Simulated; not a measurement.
# Pr3O9Co3, a composed functional: a self-consistent calculation at fixed positions

Program: an electronic-structure code (development build), plane waves with its own PAW datasets. The cell is a slab in vacuum. It was generated, and needn't be a real material.

## Input

Lengths are in Å, energies in eV and positions fractional. Keys for the starting density, mixing and convergence are left out.

```yaml
crystal:
  lattice:
    - [3.863058, 0.0, 0.0]
    - [0.253713, -3.650482, 0.0]
    - [0.0, 0.0, 26.34262304]
  atoms:
    - { symbol: Pr, position: [0.043414, 0.997236, 0.39293941] }
    - { symbol: Pr, position: [0.040273, 0.991284, 0.53175903] }
    - { symbol: Pr, position: [0.058237, 0.989185, 0.67732902] }
    - { symbol: O, position: [0.004521, 0.509799, 0.32389629] }
    - { symbol: O, position: [0.064914, 0.495434, 0.46245075] }
    - { symbol: O, position: [0.056346, 0.497767, 0.60767743] }
    - { symbol: O, position: [0.514855, 0.484547, 0.39393794] }
    - { symbol: O, position: [0.536581, 0.481112, 0.53522074] }
    - { symbol: O, position: [0.598755, 0.479793, 0.67571085] }
    - { symbol: O, position: [0.482801, 0.995522, 0.32267098] }
    - { symbol: O, position: [0.53433, 0.970292, 0.46162876] }
    - { symbol: O, position: [0.554684, 0.987845, 0.60941073] }
    - { symbol: Co, position: [0.507606, 0.499733, 0.32321525] }
    - { symbol: Co, position: [0.557588, 0.488481, 0.46687959] }
    - { symbol: Co, position: [0.586805, 0.441483, 0.60667053] }
kpoints:
  mp_grid: { grid: [5, 5, 1], shift: [0.5, 0.0, 0.0] }
magnetization:
  spin_polarized: false
scf:
  occupations: { method: fermi_dirac }
hamiltonian:
  pseudopotentials: { kind: paw }
  xc: { exchange: r2scan, correlation: pbesol }
efield:
  axis: 3
  dipole_correction: true
basis:
  ecutwfc: 500
```

## Result

- Free energy: -41419.2073 eV per cell, -2761.2805 eV per atom (its zero depends on the PAW datasets)
- Energy extrapolated to zero smearing: -41418.7860 eV per cell
- Valence electrons: 144
- k-points at the start of the run: 13
- Spin: not polarised

Electrons near each atom are the smooth valence density's integral over a sphere (radii in Å: Pr 1.40, O 0.95, Co 1.39). The spheres may overlap, only waves up to 11 Å⁻¹ are summed, and the values aren't ionic charges.

| Atom | Electrons |
|---|---|
| Pr 1 | 10.25 |
| Pr 2 | 10.29 |
| Pr 3 | 10.32 |
| O 4 | 5.67 |
| O 5 | 5.78 |
| O 6 | 5.76 |
| O 7 | 5.77 |
| O 8 | 5.82 |
| O 9 | 5.72 |
| O 10 | 5.73 |
| O 11 | 5.84 |
| O 12 | 5.87 |
| Co 13 | 17.65 |
| Co 14 | 18.37 |
| Co 15 | 18.57 |

Long-wave Fourier components of the smooth valence density, as its integral over the cell times exp(-iG·r), in electrons:

| h k l | d, Å | Re | Im |
|---|---|---|---|
| 0 0 1 | 26.343 | -105 | -5.17 |
| 0 0 2 | 13.171 | 24.5 | 2.94 |
| 0 0 3 | 8.781 | 28.1 | 4.46 |
| 0 0 4 | 6.586 | -22.6 | -5.90 |
| 0 0 5 | 5.269 | -9.90 | -6.12 |
| 0 0 6 | 4.390 | 22.5 | 24.8 |
| 1 0 0 | 3.854 | -31.7 | 9.19 |
| 1 0 1 | 3.813 | 18.4 | 1.21 |
| 1 0 -1 | 3.813 | 28.1 | -16.7 |
| 0 0 7 | 3.763 | -5.05 | -34.2 |
| 1 0 2 | 3.699 | 1.31 | -1.34 |
| 1 0 -2 | 3.699 | -12.5 | 9.37 |
| 0 1 0 | 3.651 | -33.5 | -5.08 |
| 0 1 1 | 3.616 | 27.9 | 11.8 |

This state isn't known to be the ground state.
